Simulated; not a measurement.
# Pd4Bi4, HSE06: a self-consistent calculation at fixed positions

Program: an electronic-structure code (development build), plane waves with its own PAW datasets. The cell is a known structure type with other elements put in, at an estimated volume. It was generated, and needn't be a real material.

## Input

Lengths are in Å, energies in eV and positions fractional. Keys for the starting density, mixing and convergence are left out.

```yaml
crystal:
  lattice:
    - [6.753449, 0.0, 0.0]
    - [0.0, 6.089496, 0.0]
    - [0.0, 0.0, 3.979115]
  atoms:
    - { symbol: Pd, position: [0.25, 0.0, 0.25] }
    - { symbol: Pd, position: [0.75, 0.0, 0.75] }
    - { symbol: Pd, position: [0.75, 0.5, 0.75] }
    - { symbol: Pd, position: [0.25, 0.5, 0.25] }
    - { symbol: Bi, position: [0.6, 0.25, 0.25] }
    - { symbol: Bi, position: [0.4, 0.75, 0.75] }
    - { symbol: Bi, position: [0.1, 0.25, 0.75] }
    - { symbol: Bi, position: [0.9, 0.75, 0.25] }
kpoints:
  mp_grid: { grid: [2, 2, 3], shift: [0, 0, 0] }
magnetization:
  spin_polarized: false
scf:
  occupations: { method: fermi_dirac }
hamiltonian:
  pseudopotentials: { kind: paw }
  xc: hse06
basis:
  ecutwfc: 420
```

## Result

The hybrid ran on the mesh above. Its free energy and density were then corrected to a 3×3×5 mesh, by adding the change that a PBE run showed between the two meshes.

- Free energy: -77504.8766 eV per cell, -9688.1096 eV per atom (its zero depends on the PAW datasets)
- Valence electrons: 132
- k-points at the start of the run: 8
- Spin: not polarised

Electrons near each atom are the smooth valence density's integral over a sphere (radii in Å: Pd 1.40, Bi 1.40). The spheres may overlap, only waves up to 11 Å⁻¹ are summed, and the values aren't ionic charges.

| Atom | Electrons |
|---|---|
| Pd 1 | 17.56 |
| Pd 2 | 17.56 |
| Pd 3 | 17.56 |
| Pd 4 | 17.56 |
| Bi 5 | 12.97 |
| Bi 6 | 12.97 |
| Bi 7 | 12.97 |
| Bi 8 | 12.97 |

Long-wave Fourier components of the smooth valence density, as its integral over the cell times exp(-iG·r), in electrons:

| h k l | d, Å | Re | Im |
|---|---|---|---|
| 1 0 1 | 3.428 | -30.4 | 0.00 |
| 1 0 -1 | 3.428 | 30.4 | 0.00 |
| 2 0 0 | 3.377 | -39.9 | 0.00 |
| 0 2 0 | 3.045 | 15.5 | 0.00 |
| 1 1 1 | 2.987 | 25.4 | 0.00 |
| 1 1 -1 | 2.987 | -25.4 | 0.00 |
| 1 -1 1 | 2.987 | -25.4 | 0.00 |
| 1 -1 -1 | 2.987 | 25.4 | 0.00 |
| 2 1 0 | 2.953 | -29.4 | 0.00 |
| 2 -1 0 | 2.953 | 29.4 | 0.00 |
| 1 2 1 | 2.276 | -48.2 | 0.00 |
| 1 2 -1 | 2.276 | 48.2 | 0.00 |
| 1 -2 1 | 2.276 | -48.2 | 0.00 |
| 1 -2 -1 | 2.276 | 48.2 | 0.00 |

This state isn't known to be the ground state.
